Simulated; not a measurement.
# Al2Y4, r2SCAN: a self-consistent calculation at fixed positions

Program: an electronic-structure code (development build), plane waves with its own PAW datasets. The cell is a slab in vacuum. It was generated, and needn't be a real material.

## Input

Lengths are in Å, energies in eV and positions fractional. Keys for the starting density, mixing and convergence are left out.

```yaml
crystal:
  lattice:
    - [6.06074, 0.0, 0.0]
    - [-1.638479, -5.801108, 0.0]
    - [0.0, 0.0, 14.876668]
  atoms:
    - { symbol: Al, position: [0.36072, 0.696141, 0.234827] }
    - { symbol: Al, position: [0.128837, 0.887992, 0.084595] }
    - { symbol: "Y", position: [0.775043, 0.566331, 0.219371] }
    - { symbol: "Y", position: [0.190948, 0.148988, 0.258489] }
    - { symbol: "Y", position: [0.647918, 0.007872, 0.093784] }
    - { symbol: "Y", position: [0.246482, 0.434327, 0.057352] }
kpoints:
  mp_grid: { grid: [3, 3, 1], shift: [0.0, 0.5, 0.0] }
magnetization:
  spin_polarized: false
scf:
  occupations: { method: methfessel_paxton, width: 0.1089 }
  lower_state_search: "off"
hamiltonian:
  pseudopotentials: { kind: paw }
  xc: r2scan
basis:
  ecutwfc: 500
```

## Result

- Free energy: -16516.4853 eV per cell, -2752.7475 eV per atom (its zero depends on the PAW datasets)
- Energy extrapolated to zero smearing: -16516.4865 eV per cell
- Valence electrons: 50
- k-points at the start of the run: 5
- Spin: not polarised

Electrons near each atom are the smooth valence density's integral over a sphere (radii in Å: Al 1.40, Y 1.40). The spheres may overlap, only waves up to 11 Å⁻¹ are summed, and the values aren't ionic charges.

| Atom | Electrons |
|---|---|
| Al 1 | 2.00 |
| Al 2 | 1.99 |
| Y 3 | 8.76 |
| Y 4 | 8.74 |
| Y 5 | 8.75 |
| Y 6 | 8.74 |

Long-wave Fourier components of the smooth valence density, as its integral over the cell times exp(-iG·r), in electrons:

| h k l | d, Å | Re | Im |
|---|---|---|---|
| 0 0 1 | 14.877 | 22.9 | -34.9 |
| 0 0 2 | 7.438 | -8.77 | -20.4 |
| 1 0 0 | 5.833 | -0.49 | -4.24 |
| 0 1 0 | 5.801 | -1.14 | -3.78 |
| 1 0 1 | 5.430 | -3.83 | -2.49 |
| 1 0 -1 | 5.430 | -1.62 | -0.70 |
| 0 1 1 | 5.405 | -3.02 | -0.67 |
| 0 1 -1 | 5.405 | 1.65 | -1.77 |
| 0 0 3 | 4.959 | -2.07 | -0.49 |
| 1 -1 0 | 4.820 | 6.64 | 3.35 |
| 1 0 2 | 4.590 | -0.96 | 0.47 |
| 1 0 -2 | 4.590 | -6.66 | -5.67 |
| 1 -1 1 | 4.585 | -3.74 | 1.72 |
| 1 -1 -1 | 4.585 | 1.42 | 15.2 |

This state isn't known to be the ground state.
